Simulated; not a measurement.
# KDyS2, PBE: a self-consistent calculation at fixed positions

Program: an electronic-structure code (development build), plane waves with its own PAW datasets. The cell is disordered. It was generated, and needn't be a real material.

## Input

Lengths are in Å, energies in eV and positions fractional. Keys for the starting density, mixing and convergence are left out.

```yaml
crystal:
  lattice:
    - [3.79561, -0.078967, -0.183706]
    - [-0.410237, 4.987959, 0.912204]
    - [-0.160891, -0.209672, 5.422797]
  atoms:
    - { symbol: K, position: [0.704088, 0.366267, 0.450192] }
    - { symbol: Dy, position: [0.593407, 0.792255, 0.873938] }
    - { symbol: S, position: [0.161878, 0.871025, 0.417773] }
    - { symbol: S, position: [0.059084, 0.225605, 0.033816] }
kpoints:
  mp_grid: { grid: [5, 4, 4], shift: [0.5, 0.5, 0.0] }
magnetization:
  spin_polarized: false
scf:
  occupations: { method: fermi_dirac }
  lower_state_search: "off"
hamiltonian:
  pseudopotentials: { kind: paw }
  xc: pbe
basis:
  ecutwfc: 420
```

## Result

- Free energy: -13947.7005 eV per cell, -3486.9251 eV per atom (its zero depends on the PAW datasets)
- Energy extrapolated to zero smearing: -13947.2820 eV per cell
- Valence electrons: 41
- k-points at the start of the run: 40
- Spin: not polarised

Electrons near each atom are the smooth valence density's integral over a sphere (radii in Å: K 1.40, Dy 1.40, S 1.32). The spheres may overlap, only waves up to 11 Å⁻¹ are summed, and the values aren't ionic charges.

| Atom | Electrons |
|---|---|
| K 1 | 7.92 |
| Dy 2 | 17.76 |
| S 3 | 5.23 |
| S 4 | 5.21 |

Long-wave Fourier components of the smooth valence density, as the integral over the cell of the density times exp(-iG·r), in electrons:

| h k l | d, Å | Re | Im |
|---|---|---|---|
| 0 0 1 | 5.362 | 5.35 | 6.37 |
| 0 1 0 | 5.009 | 3.49 | 9.34 |
| 0 1 1 | 3.938 | -6.12 | 10.9 |
| 1 0 0 | 3.771 | -8.45 | 9.36 |
| 0 1 -1 | 3.434 | 14.9 | 5.42 |
| 1 0 -1 | 3.179 | 0.04 | 10.1 |
| 1 -1 0 | 3.168 | 1.98 | 7.73 |
| 1 0 1 | 2.998 | -9.59 | -6.82 |
| 1 -1 -1 | 2.910 | 17.4 | 12.8 |
| 1 1 0 | 2.878 | -3.07 | -13.0 |
| 0 0 2 | 2.681 | 6.62 | 15.4 |
| 1 -1 1 | 2.576 | -3.28 | 17.7 |
| 1 1 1 | 2.569 | -7.37 | -12.9 |
| 0 1 2 | 2.511 | -12.1 | -1.41 |

This state isn't known to be the ground state. Spin polarisation was switched off, and a magnetic state may lie much lower.
